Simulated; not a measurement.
# AlTiCu2, a composed functional +U: a self-consistent calculation at fixed positions

Program: an electronic-structure code (development build), plane waves with its own PAW datasets. The cell is disordered. It was generated, and needn't be a real material.

## Input

Lengths are in Å, energies in eV and positions fractional. Keys for the starting density, mixing and convergence are left out.

```yaml
crystal:
  lattice:
    - [3.714414, 0.130074, -0.26083]
    - [0.047049, 3.786509, 0.367552]
    - [-0.325483, 0.425166, 4.007559]
  atoms:
    - { symbol: Al, position: [0.340446, 0.211791, 0.000145] }
    - { symbol: Ti, position: [0.523526, 0.608738, 0.497037] }
    - { symbol: Cu, position: [0.948529, 0.751158, 0.998381] }
    - { symbol: Cu, position: [0.053208, 0.124666, 0.477856] }
kpoints:
  mp_grid: { grid: [5, 5, 5], shift: [0.5, 0.0, 0.0] }
magnetization:
  spin_polarized: false
scf:
  occupations: { method: cold, width: 0.0189 }
  lower_state_search: "off"
hamiltonian:
  pseudopotentials: { kind: paw }
  xc: { exchange: r2scan, correlation: pbe }
  hubbard:
    projectors: all-electron-ortho-atomic
    sites:
      - { species: Cu, l: d, u_eff: 4.82 }
      - { species: Ti, l: d, u_eff: 4.06 }
basis:
  ecutwfc: 500
```

## Result

- Free energy: -16300.1307 eV per cell, -4075.0327 eV per atom (its zero depends on the PAW datasets)
- Energy extrapolated to zero smearing: -16300.1307 eV per cell
- Valence electrons: 53
- k-points at the start of the run: 63
- Spin: not polarised

Electrons near each atom are the smooth valence density's integral over a sphere (radii in Å: Al 1.40, Ti 1.40, Cu 1.40). The spheres may overlap, only waves up to 11 Å⁻¹ are summed, and the values aren't ionic charges.

| Atom | Electrons |
|---|---|
| Al 1 | 2.57 |
| Ti 2 | 10.92 |
| Cu 3 | 18.94 |
| Cu 4 | 19.06 |

Eigenvalues of the Hubbard occupation matrices (for one spin):

- Ti 2 3d: 0.10 0.13 0.14 0.27 0.75
- Cu 3 3d: 0.97 0.98 0.98 0.98 0.99
- Cu 4 3d: 0.97 0.98 0.98 0.98 0.98

Long-wave Fourier components of the smooth valence density, as the integral over the cell of the density times exp(-iG·r), in electrons:

| h k l | d, Å | Re | Im |
|---|---|---|---|
| 0 0 1 | 3.913 | -7.33 | -2.24 |
| 0 1 0 | 3.719 | 5.12 | 8.95 |
| 1 0 0 | 3.676 | 21.1 | 0.12 |
| 0 1 1 | 3.028 | -5.87 | 18.5 |
| 1 0 -1 | 2.918 | 7.55 | 9.50 |
| 1 1 0 | 2.713 | 5.94 | -4.06 |
| 1 -1 0 | 2.526 | 21.9 | -3.79 |
| 1 0 1 | 2.491 | 5.58 | 6.05 |
| 0 1 -1 | 2.453 | -3.21 | 19.8 |
| 1 -1 -1 | 2.413 | -13.4 | -19.3 |
| 1 1 1 | 2.268 | -14.9 | 26.3 |
| 1 1 -1 | 2.194 | -10.8 | 27.1 |
| 0 0 2 | 1.956 | 26.3 | 3.46 |
| 1 -1 1 | 1.916 | -9.39 | -18.6 |

This state isn't known to be the ground state.
